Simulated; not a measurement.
# Ba4Pd2O6, PBE: a self-consistent calculation at fixed positions

Program: an electronic-structure code (development build), plane waves with its own PAW datasets. The cell is strained, with displaced atoms. It was generated, and needn't be a real material.

## Input

Lengths are in Å, energies in eV and positions fractional. Keys for the starting density, mixing and convergence are left out.

```yaml
crystal:
  lattice:
    - [0.028119, 0.017119, 7.731594]
    - [-0.000862, -4.222552, -0.009104]
    - [6.516757, 2.116964, 1.961887]
  atoms:
    - { symbol: Ba, position: [0.327457, 0.347665, 0.69798] }
    - { symbol: Ba, position: [0.841275, 0.352935, 0.703133] }
    - { symbol: Ba, position: [0.210348, 0.626737, 0.280033] }
    - { symbol: Ba, position: [0.67644, 0.623619, 0.292767] }
    - { symbol: Pd, position: [0.995375, 0.958882, 0.975915] }
    - { symbol: Pd, position: [0.504828, 0.98459, 0.970882] }
    - { symbol: O, position: [0.000971, 0.496546, 0.013796] }
    - { symbol: O, position: [0.51055, 0.493947, 0.997317] }
    - { symbol: O, position: [0.418338, 0.191082, 0.314887] }
    - { symbol: O, position: [0.934876, 0.161562, 0.290901] }
    - { symbol: O, position: [0.069001, 0.838987, 0.706096] }
    - { symbol: O, position: [0.573181, 0.854979, 0.692671] }
kpoints:
  mp_grid: { grid: [3, 5, 3], shift: [0.0, 0.0, 0.5] }
magnetization:
  spin_polarized: false
scf:
  occupations: { method: fermi_dirac }
  lower_state_search: "off"
hamiltonian:
  pseudopotentials: { kind: paw }
  xc: pbe
basis:
  ecutwfc: 420
```

## Result

- Free energy: -41155.4764 eV per cell, -3429.6230 eV per atom (its zero depends on the PAW datasets)
- Energy extrapolated to zero smearing: -41155.4285 eV per cell
- Valence electrons: 112
- k-points at the start of the run: 23
- Spin: not polarised

Electrons near each atom are the smooth valence density's integral over a sphere (radii in Å: Ba 1.40, Pd 1.40, O 0.95). The spheres may overlap, only waves up to 11 Å⁻¹ are summed, and the values aren't ionic charges.

| Atom | Electrons |
|---|---|
| Ba 1 | 7.45 |
| Ba 2 | 7.44 |
| Ba 3 | 7.45 |
| Ba 4 | 7.43 |
| Pd 5 | 17.91 |
| Pd 6 | 17.68 |
| O 7 | 5.61 |
| O 8 | 5.63 |
| O 9 | 5.61 |
| O 10 | 5.58 |
| O 11 | 5.77 |
| O 12 | 5.71 |

Long-wave Fourier components of the smooth valence density, as its integral over the cell times exp(-iG·r), in electrons:

| h k l | d, Å | Re | Im |
|---|---|---|---|
| 1 0 0 | 7.397 | -0.65 | -0.02 |
| 0 0 1 | 6.509 | 27.9 | 4.59 |
| 1 0 1 | 5.794 | 0.54 | 1.94 |
| 1 0 -1 | 4.304 | 2.26 | 1.14 |
| 0 1 -1 | 4.017 | 19.0 | -1.60 |
| 0 1 0 | 4.016 | 13.7 | 2.72 |
| 2 0 1 | 3.713 | 36.4 | 4.71 |
| 2 0 0 | 3.698 | 37.1 | 1.69 |
| 1 -1 1 | 3.678 | 0.16 | -3.51 |
| 1 1 0 | 3.664 | -0.13 | 2.88 |
| 1 -1 0 | 3.409 | 1.11 | -0.73 |
| 1 1 -1 | 3.399 | 1.53 | 4.22 |
| 1 0 2 | 3.361 | -0.83 | -1.04 |
| 0 0 2 | 3.255 | 3.79 | 6.53 |

This state isn't known to be the ground state.
